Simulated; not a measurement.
# Pt4Li4CsHgCl3, r2SCAN: a self-consistent calculation at fixed positions

Program: an electronic-structure code (development build), plane waves with its own PAW datasets. The cell is a stack of two films. It was generated, and needn't be a real material.

## Input

Lengths are in Å, energies in eV and positions fractional. Keys for the starting density, mixing and convergence are left out.

```yaml
crystal:
  lattice:
    - [4.726554, -0.045374, 0.045121]
    - [0.048524, -5.383774, 0.063122]
    - [0.129004, -0.168756, 14.172477]
  atoms:
    - { symbol: Pt, position: [0.83103, 0.679698, 0.201825] }
    - { symbol: Pt, position: [0.824999, 0.651256, 0.509808] }
    - { symbol: Pt, position: [0.311551, 0.348108, 0.216843] }
    - { symbol: Pt, position: [0.231649, 0.303482, 0.479989] }
    - { symbol: Li, position: [0.790797, 0.195448, 0.043263] }
    - { symbol: Li, position: [0.788718, 0.260459, 0.345121] }
    - { symbol: Li, position: [0.272661, 0.847269, 0.057118] }
    - { symbol: Li, position: [0.294734, 0.844732, 0.366684] }
    - { symbol: Cs, position: [0.763394, 0.26592, 0.688394] }
    - { symbol: Hg, position: [0.187727, 0.788032, 0.873124] }
    - { symbol: Cl, position: [0.207682, 0.731325, 0.667411] }
    - { symbol: Cl, position: [0.187983, 0.207999, 0.876664] }
    - { symbol: Cl, position: [0.687039, 0.743914, 0.864392] }
kpoints:
  mp_grid: { grid: [4, 4, 2], shift: [0.0, 0.0, 0.0] }
magnetization:
  spin_polarized: false
scf:
  occupations: { method: fermi_dirac }
  lower_state_search: "off"
hamiltonian:
  pseudopotentials: { kind: paw }
  xc: r2scan
total_charge: -2
basis:
  ecutwfc: 500
```

## Result

- Free energy: -73719.8378 eV per cell, -5670.7568 eV per atom (its zero depends on the PAW datasets)
- Energy extrapolated to zero smearing: -73719.7281 eV per cell
- Valence electrons: 136
- k-points at the start of the run: 20
- Spin: not polarised

Electrons near each atom are the smooth valence density's integral over a sphere (radii in Å: Pt 1.40, Li 1.40, Cs 1.40, Hg 1.40, Cl 1.28). The spheres may overlap, only waves up to 11 Å⁻¹ are summed, and the values aren't ionic charges.

| Atom | Electrons |
|---|---|
| Pt 1 | 16.72 |
| Pt 2 | 16.77 |
| Pt 3 | 16.71 |
| Pt 4 | 16.78 |
| Li 5 | 2.24 |
| Li 6 | 2.42 |
| Li 7 | 2.42 |
| Li 8 | 2.32 |
| Cs 9 | 6.73 |
| Hg 10 | 18.95 |
| Cl 11 | 6.22 |
| Cl 12 | 6.39 |
| Cl 13 | 6.42 |

Long-wave Fourier components of the smooth valence density, as its integral over the cell times exp(-iG·r), in electrons:

| h k l | d, Å | Re | Im |
|---|---|---|---|
| 0 0 1 | 14.168 | -7.93 | -3.96 |
| 0 0 2 | 7.084 | -2.88 | 8.08 |
| 0 1 0 | 5.382 | -22.3 | 15.1 |
| 0 1 1 | 5.071 | 1.81 | 29.6 |
| 0 1 -1 | 4.993 | 28.6 | -1.93 |
| 1 0 0 | 4.725 | 18.3 | -17.2 |
| 0 0 3 | 4.723 | -51.3 | 28.3 |
| 1 0 1 | 4.508 | 2.91 | -2.98 |
| 1 0 -1 | 4.458 | -9.53 | -12.1 |
| 0 1 2 | 4.335 | -5.06 | 10.8 |
| 0 1 -2 | 4.238 | 8.49 | -13.2 |
| 1 0 2 | 3.965 | 25.6 | 1.12 |
| 1 0 -2 | 3.898 | -13.0 | -3.23 |
| 0 1 3 | 3.592 | 2.67 | -20.9 |

This state isn't known to be the ground state.
